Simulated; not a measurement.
# Pb2Tl4Hf2Se7, r2SCAN: a self-consistent calculation at fixed positions

Program: an electronic-structure code (development build), plane waves with its own PAW datasets. The cell is a crystal's, with a point defect. It was generated, and needn't be a real material.

## Input

Lengths are in Å, energies in eV and positions fractional. Keys for the starting density, mixing and convergence are left out.

```yaml
crystal:
  lattice:
    - [-0.015352, 8.066237, -0.050919]
    - [7.538576, -4.047568, -0.026048]
    - [2.19983, 0.03546, -6.646697]
  atoms:
    - { symbol: Pb, position: [0.619121, 0.004778, 0.751131] }
    - { symbol: Pb, position: [0.38001, 0.001449, 0.244774] }
    - { symbol: Tl, position: [0.617914, 0.494361, 0.776195] }
    - { symbol: Tl, position: [0.124287, 0.504191, 0.729083] }
    - { symbol: Tl, position: [0.377236, 0.505757, 0.223332] }
    - { symbol: Tl, position: [0.876274, 0.498665, 0.269064] }
    - { symbol: Hf, position: [0.119993, 0.999145, 0.742513] }
    - { symbol: Hf, position: [0.871732, 0.00182, 0.255997] }
    - { symbol: Se, position: [0.20254, 0.196178, 0.00135] }
    - { symbol: Se, position: [0.005883, 0.801286, 0.504606] }
    - { symbol: Se, position: [0.78837, 0.805858, 0.008919] }
    - { symbol: Se, position: [0.454741, 0.2175, 0.525067] }
    - { symbol: Se, position: [0.245852, 0.784417, 0.963366] }
    - { symbol: Se, position: [0.553366, 0.783281, 0.471198] }
    - { symbol: Se, position: [0.768854, 0.212981, 0.034522] }
kpoints:
  mp_grid: { grid: [3, 3, 3], shift: [0.5, 0.5, 0.5] }
magnetization:
  spin_polarized: false
scf:
  occupations: { method: fermi_dirac }
  lower_state_search: "off"
hamiltonian:
  pseudopotentials: { kind: paw }
  xc: r2scan
basis:
  ecutwfc: 500
```

## Result

- Free energy: -139499.3746 eV per cell, -9299.9583 eV per atom (its zero depends on the PAW datasets)
- Energy extrapolated to zero smearing: -139499.3384 eV per cell
- Valence electrons: 244
- k-points at the start of the run: 14
- Spin: not polarised

Electrons near each atom are the smooth valence density's integral over a sphere (radii in Å: Pb 1.40, Tl 1.40, Hf 1.40, Se 1.40). The spheres may overlap, only waves up to 11 Å⁻¹ are summed, and the values aren't ionic charges.

| Atom | Electrons |
|---|---|
| Pb 1 | 11.95 |
| Pb 2 | 11.94 |
| Tl 3 | 11.23 |
| Tl 4 | 11.22 |
| Tl 5 | 11.23 |
| Tl 6 | 11.22 |
| Hf 7 | 23.90 |
| Hf 8 | 24.01 |
| Se 9 | 15.20 |
| Se 10 | 15.22 |
| Se 11 | 15.19 |
| Se 12 | 15.17 |
| Se 13 | 15.16 |
| Se 14 | 15.20 |
| Se 15 | 15.21 |

Long-wave Fourier components of the smooth valence density, as its integral over the cell times exp(-iG·r), in electrons:

| h k l | d, Å | Re | Im |
|---|---|---|---|
| 0 1 0 | 7.133 | 53.9 | 13.6 |
| 1 -1 0 | 7.044 | 23.5 | -10.9 |
| 1 0 0 | 6.999 | 12.3 | 0.87 |
| 0 0 1 | 6.631 | 13.6 | -0.69 |
| 0 1 1 | 5.889 | 2.24 | -13.8 |
| 1 0 1 | 5.277 | 40.6 | 0.64 |
| 1 -1 -1 | 5.229 | -26.3 | 16.2 |
| 1 -1 1 | 4.508 | 20.8 | 14.5 |
| 1 0 -1 | 4.454 | -9.03 | -0.72 |
| 0 1 -1 | 4.227 | 3.86 | -12.1 |
| 1 -2 0 | 4.110 | 27.9 | -6.31 |
| 1 1 0 | 4.083 | 12.4 | 12.2 |
| 2 -1 0 | 4.033 | -10.8 | -10.5 |
| 1 1 1 | 4.019 | 25.1 | -11.4 |

This state isn't known to be the ground state.
